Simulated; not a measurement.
# ReNi2P2, r2SCAN: a self-consistent calculation at fixed positions

Program: an electronic-structure code (development build), plane waves with its own PAW datasets. The cell is a known structure type with other elements put in, at an estimated volume. It was generated, and needn't be a real material.

## Input

Lengths are in Å, energies in eV and positions fractional. Keys for the starting density, mixing and convergence are left out.

```yaml
crystal:
  lattice:
    - [0.0, 3.687167, 0.0]
    - [3.687167, 0.0, 0.0]
    - [1.843584, 1.843584, -4.473387]
  atoms:
    - { symbol: Re, position: [0.0, 0.0, 0.0] }
    - { symbol: Ni, position: [0.75, 0.25, 0.5] }
    - { symbol: Ni, position: [0.25, 0.75, 0.5] }
    - { symbol: P, position: [0.376, 0.376, 0.248] }
    - { symbol: P, position: [0.624, 0.624, 0.752] }
kpoints:
  mp_grid: { grid: [5, 5, 4], shift: [0.5, 0.5, 0.0] }
magnetization:
  spin_polarized: false
scf:
  occupations: { method: gaussian, width: 0.1975 }
  lower_state_search: "off"
hamiltonian:
  pseudopotentials: { kind: paw }
  xc: r2scan
basis:
  ecutwfc: 500
```

## Result

- Free energy: -24088.4544 eV per cell, -4817.6909 eV per atom (its zero depends on the PAW datasets)
- Energy extrapolated to zero smearing: -24088.4066 eV per cell
- Valence electrons: 61
- k-points at the start of the run: 33
- Spin: not polarised

Electrons near each atom are the smooth valence density's integral over a sphere (radii in Å: Re 1.40, Ni 1.38, P 1.39). The spheres may overlap, only waves up to 11 Å⁻¹ are summed, and the values aren't ionic charges.

| Atom | Electrons |
|---|---|
| Re 1 | 13.38 |
| Ni 2 | 18.65 |
| Ni 3 | 18.65 |
| P 4 | 5.52 |
| P 5 | 5.52 |

Long-wave Fourier components of the smooth valence density, as its integral over the cell times exp(-iG·r), in electrons:

| h k l | d, Å | Re | Im |
|---|---|---|---|
| 0 0 1 | 4.473 | -20.1 | 0.00 |
| 0 1 0 | 3.409 | 6.16 | 0.00 |
| 0 1 1 | 3.409 | 6.16 | 0.00 |
| 1 0 0 | 3.409 | 6.16 | 0.00 |
| 1 0 1 | 3.409 | 6.16 | 0.00 |
| 1 1 1 | 2.607 | -16.0 | 0.00 |
| 1 -1 0 | 2.607 | -16.0 | 0.00 |
| 0 1 2 | 2.319 | 6.99 | 0.00 |
| 0 1 -1 | 2.319 | 6.98 | 0.00 |
| 1 0 2 | 2.319 | 6.99 | 0.00 |
| 1 0 -1 | 2.319 | 6.98 | 0.00 |
| 1 1 0 | 2.253 | 28.6 | 0.00 |
| 1 1 2 | 2.253 | 28.6 | 0.00 |
| 1 -1 1 | 2.253 | 28.6 | 0.00 |

This state isn't known to be the ground state.
